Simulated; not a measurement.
# Sc3Sb3, r2SCAN: a self-consistent calculation at fixed positions

Program: an electronic-structure code (development build), plane waves with its own PAW datasets. The cell is a slab in vacuum. It was generated, and needn't be a real material.

## Input

Lengths are in Å, energies in eV and positions fractional. Keys for the starting density, mixing and convergence are left out.

```yaml
crystal:
  lattice:
    - [4.247107, 0.0, 0.0]
    - [2.065834, 3.767273, 0.0]
    - [0.0, 0.0, 22.727844]
  atoms:
    - { symbol: Sc, position: [0.079872, 0.071444, 0.039264] }
    - { symbol: Sc, position: [0.365682, 0.401474, 0.183229] }
    - { symbol: Sc, position: [0.663537, 0.732374, 0.333042] }
    - { symbol: Sb, position: [0.7044, 0.732773, 0.111626] }
    - { symbol: Sb, position: [0.994966, 0.079974, 0.262073] }
    - { symbol: Sb, position: [0.282353, 0.40592, 0.409316] }
kpoints:
  mp_grid: { grid: [5, 5, 1], shift: [0.5, 0.0, 0.0] }
magnetization:
  spin_polarized: false
scf:
  occupations: { method: fermi_dirac, width: 0.0123 }
  lower_state_search: "off"
hamiltonian:
  pseudopotentials: { kind: paw }
  xc: r2scan
basis:
  ecutwfc: 500
```

## Result

- Free energy: -25921.5337 eV per cell, -4320.2556 eV per atom (its zero depends on the PAW datasets)
- Energy extrapolated to zero smearing: -25921.5318 eV per cell
- Valence electrons: 78
- k-points at the start of the run: 13
- Spin: not polarised

Electrons near each atom are the smooth valence density's integral over a sphere (radii in Å: Sc 1.40, Sb 1.40). The spheres may overlap, only waves up to 11 Å⁻¹ are summed, and the values aren't ionic charges.

| Atom | Electrons |
|---|---|
| Sc 1 | 9.25 |
| Sc 2 | 9.35 |
| Sc 3 | 9.39 |
| Sb 4 | 13.30 |
| Sb 5 | 13.26 |
| Sb 6 | 13.00 |

Long-wave Fourier components of the smooth valence density, as the integral over the cell of the density times exp(-iG·r), in electrons:

| h k l | d, Å | Re | Im |
|---|---|---|---|
| 0 0 1 | 22.728 | 7.18 | -54.3 |
| 0 0 2 | 11.364 | -8.85 | -2.67 |
| 0 0 3 | 7.576 | 5.62 | -15.5 |
| 0 0 4 | 5.682 | -8.64 | -4.88 |
| 0 0 5 | 4.546 | 1.37 | -6.64 |
| 0 0 6 | 3.788 | -10.8 | -0.77 |
| 0 1 0 | 3.767 | -0.90 | -0.51 |
| 1 0 0 | 3.724 | 3.03 | -2.43 |
| 0 1 1 | 3.717 | 10.1 | 5.58 |
| 0 1 -1 | 3.717 | 9.70 | 4.06 |
| 1 1 0 | 3.675 | -5.09 | -2.16 |
| 1 0 1 | 3.675 | 5.51 | 6.15 |
| 1 0 -1 | 3.675 | 3.74 | 8.68 |
| 1 1 1 | 3.628 | 1.65 | -8.83 |

This state isn't known to be the ground state.
